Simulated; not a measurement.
# Be5Cu5, a composed functional: a self-consistent calculation at fixed positions

Program: an electronic-structure code (development build), plane waves with its own PAW datasets. The cell is a slab in vacuum. It was generated, and needn't be a real material.

## Input

Lengths are in Å, energies in eV and positions fractional. Keys for the starting density, mixing and convergence are left out.

```yaml
crystal:
  lattice:
    - [2.732931, 0.0, 0.0]
    - [0.030768, 2.698138, 0.0]
    - [0.0, 0.0, 29.31708303]
  atoms:
    - { symbol: Be, position: [0.060284, 0.971815, 0.33297834] }
    - { symbol: Be, position: [0.982529, 0.018173, 0.43029839] }
    - { symbol: Be, position: [0.955004, 0.972525, 0.51587424] }
    - { symbol: Be, position: [0.023656, 0.962682, 0.60894234] }
    - { symbol: Be, position: [0.975456, 0.019713, 0.71006665] }
    - { symbol: Cu, position: [0.535021, 0.50466, 0.28993335] }
    - { symbol: Cu, position: [0.511162, 0.562999, 0.38013938] }
    - { symbol: Cu, position: [0.513924, 0.43326, 0.47725862] }
    - { symbol: Cu, position: [0.52232, 0.496807, 0.56204628] }
    - { symbol: Cu, position: [0.555965, 0.526239, 0.65817274] }
kpoints:
  mp_grid: { grid: [7, 7, 1], shift: [0.0, 0.0, 0.0] }
magnetization:
  spin_polarized: false
scf:
  occupations: { method: fermi_dirac }
  lower_state_search: "off"
hamiltonian:
  pseudopotentials: { kind: paw }
  xc: { exchange: rpbe, correlation: lyp }
efield:
  axis: 3
  dipole_correction: true
basis:
  ecutwfc: 420
```

## Result

- Free energy: -33619.0203 eV per cell, -3361.9020 eV per atom (its zero depends on the PAW datasets)
- Energy extrapolated to zero smearing: -33618.9736 eV per cell
- Valence electrons: 105
- k-points at the start of the run: 25
- Spin: not polarised

Electrons near each atom are the smooth valence density's integral over a sphere (radii in Å: Be 1.31, Cu 1.40). The spheres may overlap, only waves up to 11 Å⁻¹ are summed, and the values aren't ionic charges.

| Atom | Electrons |
|---|---|
| Be 1 | 2.21 |
| Be 2 | 2.10 |
| Be 3 | 2.42 |
| Be 4 | 2.06 |
| Be 5 | 1.53 |
| Cu 6 | 18.59 |
| Cu 7 | 18.88 |
| Cu 8 | 19.13 |
| Cu 9 | 18.98 |
| Cu 10 | 18.77 |

Long-wave Fourier components of the smooth valence density, as the integral over the cell of the density times exp(-iG·r), in electrons:

| h k l | d, Å | Re | Im |
|---|---|---|---|
| 0 0 1 | 29.317 | -71.9 | -10.1 |
| 0 0 2 | 14.659 | 9.35 | 2.63 |
| 0 0 3 | 9.772 | 20.2 | 10.6 |
| 0 0 4 | 7.329 | -5.21 | -7.55 |
| 0 0 5 | 5.863 | -14.8 | -6.57 |
| 0 0 6 | 4.886 | 11.6 | 6.00 |
| 0 0 7 | 4.188 | 1.40 | 12.7 |
| 0 0 8 | 3.665 | -2.72 | -18.8 |
| 0 0 9 | 3.257 | -2.15 | -9.92 |
| 0 0 10 | 2.932 | -3.84 | 51.3 |
| 1 0 0 | 2.733 | -66.1 | 12.0 |
| 1 0 1 | 2.721 | 44.4 | 1.22 |
| 1 0 -1 | 2.721 | 46.7 | -15.6 |
| 0 1 0 | 2.698 | -64.6 | 2.32 |

This state isn't known to be the ground state.
